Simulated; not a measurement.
# Ca3Zr3O9, a composed functional: a self-consistent calculation at fixed positions

Program: an electronic-structure code (development build), plane waves with its own PAW datasets. The cell is a slab in vacuum. It was generated, and needn't be a real material.

## Input

Lengths are in Å, energies in eV and positions fractional. Keys for the starting density, mixing and convergence are left out.

```yaml
crystal:
  lattice:
    - [3.939724, 0.0, 0.0]
    - [-0.022392, 3.991817, 0.0]
    - [0.0, 0.0, 26.88807933]
  atoms:
    - { symbol: Ca, position: [0.994601, 0.996506, 0.31755557] }
    - { symbol: Ca, position: [0.98175, 0.014748, 0.46390806] }
    - { symbol: Ca, position: [0.965072, 0.009405, 0.61220174] }
    - { symbol: Zr, position: [0.490454, 0.506455, 0.39118491] }
    - { symbol: Zr, position: [0.461549, 0.501526, 0.53851821] }
    - { symbol: Zr, position: [0.463328, 0.497667, 0.68255015] }
    - { symbol: O, position: [0.499246, 0.496987, 0.31612522] }
    - { symbol: O, position: [0.473383, 0.495604, 0.46264828] }
    - { symbol: O, position: [0.463591, 0.514029, 0.6114297] }
    - { symbol: O, position: [0.987839, 0.496095, 0.38957421] }
    - { symbol: O, position: [0.985891, 0.498716, 0.53698391] }
    - { symbol: O, position: [0.962305, 0.504765, 0.68387478] }
    - { symbol: O, position: [0.488704, 0.007582, 0.39085442] }
    - { symbol: O, position: [0.473046, 0.007295, 0.53726021] }
    - { symbol: O, position: [0.452791, 0.009789, 0.68370598] }
kpoints:
  mp_grid: { grid: [5, 5, 1], shift: [0.5, 0.5, 0.0] }
magnetization:
  spin_polarized: false
scf:
  occupations: { method: fermi_dirac }
  lower_state_search: "off"
hamiltonian:
  pseudopotentials: { kind: paw }
  xc:
    exchange: { pbe: { weight: 1.0, kappa: 0.472, mu: 0.2683 } }
    correlation: lda
efield:
  axis: 3
  dipole_correction: true
basis:
  ecutwfc: 420
```

## Result

- Free energy: -23477.2022 eV per cell, -1565.1468 eV per atom (its zero depends on the PAW datasets)
- Energy extrapolated to zero smearing: -23477.2022 eV per cell
- Valence electrons: 120
- k-points at the start of the run: 13
- Spin: not polarised

Electrons near each atom are the smooth valence density's integral over a sphere (radii in Å: Ca 1.40, Zr 1.40, O 0.95). The spheres may overlap, only waves up to 11 Å⁻¹ are summed, and the values aren't ionic charges.

| Atom | Electrons |
|---|---|
| Ca 1 | 8.27 |
| Ca 2 | 8.33 |
| Ca 3 | 8.33 |
| Zr 4 | 11.23 |
| Zr 5 | 11.20 |
| Zr 6 | 10.98 |
| O 7 | 5.64 |
| O 8 | 5.87 |
| O 9 | 5.89 |
| O 10 | 5.87 |
| O 11 | 5.88 |
| O 12 | 5.84 |
| O 13 | 5.85 |
| O 14 | 5.85 |
| O 15 | 5.82 |

Long-wave Fourier components of the smooth valence density, as the integral over the cell of the density times exp(-iG·r), in electrons:

| h k l | d, Å | Re | Im |
|---|---|---|---|
| 0 0 1 | 26.888 | -85.4 | 4.41 |
| 0 0 2 | 13.444 | 15.8 | -1.95 |
| 0 0 3 | 8.963 | 25.6 | -4.32 |
| 0 0 4 | 6.722 | -16.2 | 4.78 |
| 0 0 5 | 5.378 | -10.5 | 4.24 |
| 0 0 6 | 4.481 | 14.6 | -15.2 |
| 0 1 0 | 3.992 | -18.5 | -1.25 |
| 0 1 1 | 3.949 | 13.2 | -3.11 |
| 0 1 -1 | 3.949 | 13.0 | 5.24 |
| 1 0 0 | 3.940 | -17.7 | -4.29 |
| 1 0 1 | 3.898 | 14.7 | -0.81 |
| 1 0 -1 | 3.898 | 10.6 | 7.06 |
| 0 0 7 | 3.841 | 3.92 | 18.0 |
| 0 1 2 | 3.827 | -2.32 | 1.12 |

This state isn't known to be the ground state.
